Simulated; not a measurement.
# Fe3O8ClPb4, r2SCAN: a self-consistent calculation at fixed positions

Program: an electronic-structure code (development build), plane waves with its own PAW datasets. The cell matches entry 1527916 of the Crystallography Open Database, at 1.038 times its volume per atom.

## Input

Lengths are in Å, energies in eV and positions fractional. Keys for the starting density, mixing and convergence are left out.

```yaml
crystal:
  lattice:
    - [3.958567, 0.0, 0.0]
    - [0.0, 3.958567, 0.0]
    - [0.0, 0.0, 15.478375]
  atoms:
    - { symbol: Fe, position: [0.0, 0.0, 0.5] }
    - { symbol: O, position: [0.0, 0.5, 0.5] }
    - { symbol: O, position: [0.5, 0.0, 0.5] }
    - { symbol: Cl, position: [0.0, 0.0, 0.0] }
    - { symbol: Pb, position: [0.5, 0.5, 0.1201] }
    - { symbol: Pb, position: [0.5, 0.5, 0.8799] }
    - { symbol: Pb, position: [0.5, 0.5, 0.3802] }
    - { symbol: Pb, position: [0.5, 0.5, 0.6198] }
    - { symbol: Fe, position: [0.0, 0.0, 0.244] }
    - { symbol: Fe, position: [0.0, 0.0, 0.756] }
    - { symbol: O, position: [0.0, 0.0, 0.37] }
    - { symbol: O, position: [0.0, 0.0, 0.63] }
    - { symbol: O, position: [0.0, 0.5, 0.212] }
    - { symbol: O, position: [0.5, 0.0, 0.212] }
    - { symbol: O, position: [0.0, 0.5, 0.788] }
    - { symbol: O, position: [0.5, 0.0, 0.788] }
kpoints:
  mp_grid: { grid: [5, 5, 2], shift: [0.5, 0.5, 0.0] }
magnetization:
  spin_polarized: false
scf:
  occupations: { method: methfessel_paxton, width: 0.235 }
  lower_state_search: "off"
hamiltonian:
  pseudopotentials: { kind: paw }
  xc: r2scan
basis:
  ecutwfc: 500
```

## Result

- Free energy: -66768.3920 eV per cell, -4173.0245 eV per atom (its zero depends on the PAW datasets)
- Energy extrapolated to zero smearing: -66768.3788 eV per cell
- Valence electrons: 159
- k-points at the start of the run: 12
- Spin: not polarised

Electrons near each atom are the smooth valence density's integral over a sphere (radii in Å: Fe 1.40, O 0.95, Cl 1.28, Pb 1.40). The spheres may overlap, only waves up to 11 Å⁻¹ are summed, and the values aren't ionic charges.

| Atom | Electrons |
|---|---|
| Fe 1 | 16.18 |
| O 2 | 5.65 |
| O 3 | 5.65 |
| Cl 4 | 6.20 |
| Pb 5 | 11.85 |
| Pb 6 | 11.85 |
| Pb 7 | 11.71 |
| Pb 8 | 11.71 |
| Fe 9 | 15.79 |
| Fe 10 | 15.79 |
| O 11 | 5.60 |
| O 12 | 5.60 |
| O 13 | 5.63 |
| O 14 | 5.63 |
| O 15 | 5.63 |
| O 16 | 5.63 |

Long-wave Fourier components of the smooth valence density, as its integral over the cell times exp(-iG·r), in electrons:

| h k l | d, Å | Re | Im |
|---|---|---|---|
| 0 0 1 | 15.478 | -22.2 | 0.00 |
| 0 0 2 | 7.739 | -15.1 | 0.00 |
| 0 0 3 | 5.160 | -28.4 | 0.00 |
| 0 1 0 | 3.959 | 15.9 | 0.00 |
| 1 0 0 | 3.959 | 15.9 | 0.00 |
| 0 0 4 | 3.870 | 18.0 | 0.00 |
| 0 1 1 | 3.835 | -14.1 | 0.00 |
| 0 1 -1 | 3.835 | -14.1 | 0.00 |
| 1 0 1 | 3.835 | -14.1 | 0.00 |
| 1 0 -1 | 3.835 | -14.1 | 0.00 |
| 0 1 2 | 3.524 | -10.7 | 0.00 |
| 0 1 -2 | 3.524 | -10.7 | 0.00 |
| 1 0 2 | 3.524 | -10.7 | 0.00 |
| 1 0 -2 | 3.524 | -10.7 | 0.00 |

This state isn't known to be the ground state.
